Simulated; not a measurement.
# Pd2Cl4, r2SCAN: a self-consistent calculation at fixed positions

Program: an electronic-structure code (development build), plane waves with its own PAW datasets. The cell is a known structure type with other elements put in, at an estimated volume. It was generated, and needn't be a real material.

## Input

Lengths are in Å, energies in eV and positions fractional. Keys for the starting density, mixing and convergence are left out.

```yaml
crystal:
  lattice:
    - [6.188558, 0.0, 0.0]
    - [0.0, 6.188558, 0.0]
    - [0.0, 0.0, 4.06805898]
  atoms:
    - { symbol: Pd, position: [0.0, 0.0, 0.0], spin: 2.0 }
    - { symbol: Pd, position: [0.5, 0.5, 0.5], spin: 2.0 }
    - { symbol: Cl, position: [0.304, 0.304, 0.0] }
    - { symbol: Cl, position: [0.696, 0.696, 0.0] }
    - { symbol: Cl, position: [0.804, 0.196, 0.5] }
    - { symbol: Cl, position: [0.196, 0.804, 0.5] }
kpoints:
  mp_grid: { grid: [3, 3, 5], shift: [0.0, 0.0, 0.0] }
magnetization:
  spin_polarized: true
scf:
  occupations: { method: fermi_dirac }
hamiltonian:
  pseudopotentials: { kind: paw }
  xc: r2scan
basis:
  ecutwfc: 500
```

## Result

- Free energy: -18308.4078 eV per cell, -3051.4013 eV per atom (its zero depends on the PAW datasets)
- Energy extrapolated to zero smearing: -18308.4017 eV per cell
- Valence electrons: 64
- k-points at the start of the run: 23 (the crystal's symmetry wasn't imposed)
- Spin: collinear
- Total spin moment of the cell: about 0.0 μB

Electrons near each atom are the smooth valence density's integral over a sphere (radii in Å: Pd 1.40, Cl 1.28). The spheres may overlap, only waves up to 11 Å⁻¹ are summed, and the values aren't ionic charges. The spin moments are the program's own, from other spheres that don't overlap.

| Atom | Electrons | Spin moment, μB |
|---|---|---|
| Pd 1 | 16.73 | -1.15 |
| Pd 2 | 16.73 | 1.15 |
| Cl 3 | 6.13 | 0.09 |
| Cl 4 | 6.13 | 0.09 |
| Cl 5 | 6.13 | -0.09 |
| Cl 6 | 6.13 | -0.09 |

Long-wave Fourier components of the smooth valence density, as the integral over the cell of the density times exp(-iG·r), in electrons:

| h k l | d, Å | Re | Im |
|---|---|---|---|
| 1 1 0 | 4.376 | 30.6 | 0.00 |
| 1 -1 0 | 4.376 | 30.6 | 0.00 |
| 0 1 1 | 3.399 | 19.7 | 0.00 |
| 0 1 -1 | 3.399 | 19.7 | 0.00 |
| 1 0 1 | 3.399 | 19.7 | 0.00 |
| 1 0 -1 | 3.399 | 19.7 | 0.00 |
| 0 2 0 | 3.094 | 12.4 | 0.00 |
| 2 0 0 | 3.094 | 12.4 | 0.00 |
| 1 1 1 | 2.979 | -12.2 | 0.00 |
| 1 1 -1 | 2.979 | -12.2 | 0.00 |
| 1 -1 1 | 2.979 | 12.2 | 0.00 |
| 1 -1 -1 | 2.979 | 12.2 | 0.00 |
| 1 2 0 | 2.768 | 7.28 | 0.00 |
| 1 -2 0 | 2.768 | -7.28 | 0.00 |

This state isn't known to be the ground state.
